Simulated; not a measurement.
# Mn2Ni4Sn2, r2SCAN: a self-consistent calculation at fixed positions

Program: an electronic-structure code (development build), plane waves with its own PAW datasets. The cell is a slab in vacuum. It was generated, and needn't be a real material.

## Input

Lengths are in Å, energies in eV and positions fractional. Keys for the starting density, mixing and convergence are left out.

```yaml
crystal:
  lattice:
    - [4.343677, 0.0, 0.0]
    - [2.225837, -3.747877, 0.0]
    - [0.0, 0.0, 23.02621446]
  atoms:
    - { symbol: Mn, position: [0.114858, 0.159716, 0.41204323], spin: 4.5 }
    - { symbol: Mn, position: [0.375168, 0.510079, 0.57600367], spin: 4.5 }
    - { symbol: Ni, position: [0.454241, 0.473181, 0.43020092], spin: 2.0 }
    - { symbol: Ni, position: [0.721593, 0.789074, 0.59710034], spin: 2.0 }
    - { symbol: Ni, position: [0.797837, 0.783627, 0.36914448], spin: 2.0 }
    - { symbol: Ni, position: [0.088423, 0.143734, 0.52410818], spin: 2.0 }
    - { symbol: Sn, position: [0.8902, 0.682471, 0.48162121] }
    - { symbol: Sn, position: [0.108646, 0.078437, 0.63085552] }
kpoints:
  mp_grid: { grid: [5, 5, 1], shift: [0.5, 0.0, 0.0] }
magnetization:
  spin_polarized: true
scf:
  occupations: { method: gaussian, width: 0.2856 }
hamiltonian:
  pseudopotentials: { kind: paw }
  xc: r2scan
efield:
  axis: 3
  dipole_correction: true
  amplitude: 0.196
basis:
  ecutwfc: 500
```

## Result

- Free energy: -43262.6610 eV per cell, -5407.8326 eV per atom (its zero depends on the PAW datasets)
- Energy extrapolated to zero smearing: -43262.5415 eV per cell
- Valence electrons: 130
- k-points at the start of the run: 13
- Spin: collinear
- Total spin moment of the cell: about 9.9 μB

Electrons near each atom are the smooth valence density's integral over a sphere (radii in Å: Mn 1.40, Ni 1.38, Sn 1.40). The spheres may overlap, only waves up to 11 Å⁻¹ are summed, and the values aren't ionic charges. The spin moments are the program's own, from other spheres that don't overlap.

| Atom | Electrons | Spin moment, μB |
|---|---|---|
| Mn 1 | 14.30 | 3.85 |
| Mn 2 | 14.32 | 3.73 |
| Ni 3 | 17.59 | 0.50 |
| Ni 4 | 17.75 | 0.49 |
| Ni 5 | 17.22 | 0.83 |
| Ni 6 | 17.85 | 0.30 |
| Sn 7 | 12.58 | -0.01 |
| Sn 8 | 12.44 | -0.01 |

Long-wave Fourier components of the smooth valence density, as its integral over the cell times exp(-iG·r), in electrons:

| h k l | d, Å | Re | Im |
|---|---|---|---|
| 0 0 1 | 23.026 | -110 | -0.21 |
| 0 0 2 | 11.513 | 59.8 | 0.17 |
| 0 0 3 | 7.675 | -4.70 | 0.31 |
| 0 0 4 | 5.757 | -31.9 | -1.12 |
| 0 0 5 | 4.605 | 40.5 | 1.64 |
| 0 0 6 | 3.838 | -27.0 | -1.23 |
| 1 1 0 | 3.782 | -10.8 | -8.47 |
| 0 1 0 | 3.748 | 0.30 | 9.94 |
| 1 0 0 | 3.735 | 15.4 | 0.93 |
| 1 1 1 | 3.732 | 14.3 | 11.8 |
| 1 1 -1 | 3.732 | -0.14 | 3.65 |
| 0 1 1 | 3.699 | 4.11 | -0.27 |
| 0 1 -1 | 3.699 | 0.49 | -11.3 |
| 1 0 1 | 3.687 | -6.71 | 1.30 |

This state isn't known to be the ground state.
